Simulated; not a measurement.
# SeBi2O2, HSE06: a self-consistent calculation at fixed positions

Program: an electronic-structure code (development build), plane waves with its own PAW datasets. The cell is strained, with displaced atoms. It was generated, and needn't be a real material.

## Input

Lengths are in Å, energies in eV and positions fractional. Keys for the starting density, mixing and convergence are left out.

```yaml
crystal:
  lattice:
    - [0.09192, 3.985005, -0.117303]
    - [3.900606, 0.09192, 0.052925]
    - [1.913204, 2.222557, -6.57324]
  atoms:
    - { symbol: Se, position: [0.009119, 0.994584, 0.002415] }
    - { symbol: Bi, position: [0.365327, 0.339358, 0.287881] }
    - { symbol: Bi, position: [0.635613, 0.645114, 0.711603] }
    - { symbol: O, position: [0.501792, 0.994067, 0.001343] }
    - { symbol: O, position: [0.996181, 0.496517, 0.993981] }
kpoints:
  mp_grid: { grid: [3, 3, 2], shift: [0, 0, 0] }
magnetization:
  spin_polarized: false
scf:
  occupations: { method: fermi_dirac }
hamiltonian:
  pseudopotentials: { kind: paw }
  xc: hse06
basis:
  ecutwfc: 420
```

## Result

The hybrid ran on the mesh above. Its free energy and density were then corrected to a 5×5×3 mesh, by adding the change that a PBE run showed between the two meshes.

- Free energy: -31398.9240 eV per cell, -6279.7848 eV per atom (its zero depends on the PAW datasets)
- Valence electrons: 58
- k-points at the start of the run: 10
- Spin: not polarised

Electrons near each atom are the smooth valence density's integral over a sphere (radii in Å: Se 1.40, Bi 1.40, O 0.95). The spheres may overlap, only waves up to 11 Å⁻¹ are summed, and the values aren't ionic charges.

| Atom | Electrons |
|---|---|
| Se 1 | 15.51 |
| Bi 2 | 12.51 |
| Bi 3 | 12.50 |
| O 4 | 5.69 |
| O 5 | 5.72 |

Long-wave Fourier components of the smooth valence density, as the integral over the cell of the density times exp(-iG·r), in electrons:

| h k l | d, Å | Re | Im |
|---|---|---|---|
| 0 0 1 | 6.531 | 19.7 | -0.07 |
| 1 0 1 | 3.868 | 1.19 | -0.46 |
| 0 1 0 | 3.763 | 1.29 | -0.04 |
| 1 0 0 | 3.744 | -0.42 | -0.48 |
| 0 1 1 | 3.705 | -0.31 | -0.54 |
| 0 0 2 | 3.265 | 5.37 | -0.10 |
| 1 0 2 | 3.026 | 25.3 | -0.36 |
| 0 1 -1 | 2.945 | 24.7 | 1.46 |
| 0 1 2 | 2.864 | 23.4 | 0.39 |
| 1 0 -1 | 2.854 | 23.4 | -0.53 |
| 1 1 1 | 2.852 | 16.6 | -0.14 |
| 1 -1 0 | 2.719 | 15.6 | -1.45 |
| 1 1 2 | 2.634 | -1.36 | -1.21 |
| 1 1 0 | 2.594 | -1.32 | -0.65 |

This state isn't known to be the ground state.
